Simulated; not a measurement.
# B2I5, BLYP: a self-consistent calculation at fixed positions

Program: an electronic-structure code (development build), plane waves with its own PAW datasets. The cell is a crystal's, with a point defect. It was generated, and needn't be a real material.

## Input

Lengths are in Å, energies in eV and positions fractional. Keys for the starting density, mixing and convergence are left out.

```yaml
crystal:
  lattice:
    - [6.908673, -0.04062, 0.008341]
    - [-3.489515, 5.967944, -0.012223]
    - [0.008787, -0.009795, 7.275069]
  atoms:
    - { symbol: B, position: [0.332383, 0.658378, 0.25588] }
    - { symbol: B, position: [0.655892, 0.336332, 0.744391] }
    - { symbol: I, position: [0.025506, 0.350331, 0.25574] }
    - { symbol: I, position: [0.689359, 0.064246, 0.748219] }
    - { symbol: I, position: [0.639441, 0.675363, 0.256235] }
    - { symbol: I, position: [0.960107, 0.651798, 0.743893] }
    - { symbol: I, position: [0.303831, 0.957436, 0.251424] }
kpoints:
  mp_grid: { grid: [3, 3, 3], shift: [0.5, 0.0, 0.0] }
magnetization:
  spin_polarized: false
scf:
  occupations: { method: fermi_dirac, width: 0.0111 }
  lower_state_search: "off"
hamiltonian:
  pseudopotentials: { kind: paw }
  xc: blyp
total_charge: 2
basis:
  ecutwfc: 420
```

## Result

- Free energy: -37970.0415 eV per cell, -5424.2916 eV per atom (its zero depends on the PAW datasets)
- Energy extrapolated to zero smearing: -37970.0396 eV per cell
- Valence electrons: 89
- k-points at the start of the run: 14
- Spin: not polarised

Electrons near each atom are the smooth valence density's integral over a sphere (radii in Å: B 1.15, I 1.40). The spheres may overlap, only waves up to 11 Å⁻¹ are summed, and the values aren't ionic charges.

| Atom | Electrons |
|---|---|
| B 1 | 2.82 |
| B 2 | 2.53 |
| I 3 | 15.00 |
| I 4 | 15.05 |
| I 5 | 15.03 |
| I 6 | 14.98 |
| I 7 | 14.97 |

Long-wave Fourier components of the smooth valence density, as its integral over the cell times exp(-iG·r), in electrons:

| h k l | d, Å | Re | Im |
|---|---|---|---|
| 0 0 1 | 7.275 | -2.21 | -15.3 |
| 1 -1 0 | 6.005 | -18.3 | 1.04 |
| 0 1 0 | 5.947 | 1.30 | 11.2 |
| 1 0 0 | 5.944 | 6.49 | 12.0 |
| 1 -1 1 | 4.639 | 10.5 | -13.5 |
| 1 -1 -1 | 4.623 | -10.3 | 13.3 |
| 0 1 -1 | 4.611 | -1.81 | -6.01 |
| 1 0 1 | 4.604 | -23.8 | 7.21 |
| 1 0 -1 | 4.601 | 22.9 | -8.14 |
| 0 1 1 | 4.598 | 3.07 | 5.07 |
| 0 0 2 | 3.638 | -60.8 | 0.81 |
| 1 -2 0 | 3.456 | -30.1 | -14.9 |
| 2 -1 0 | 3.454 | -21.5 | 5.07 |
| 1 1 0 | 3.421 | -18.5 | -10.9 |

This state isn't known to be the ground state.
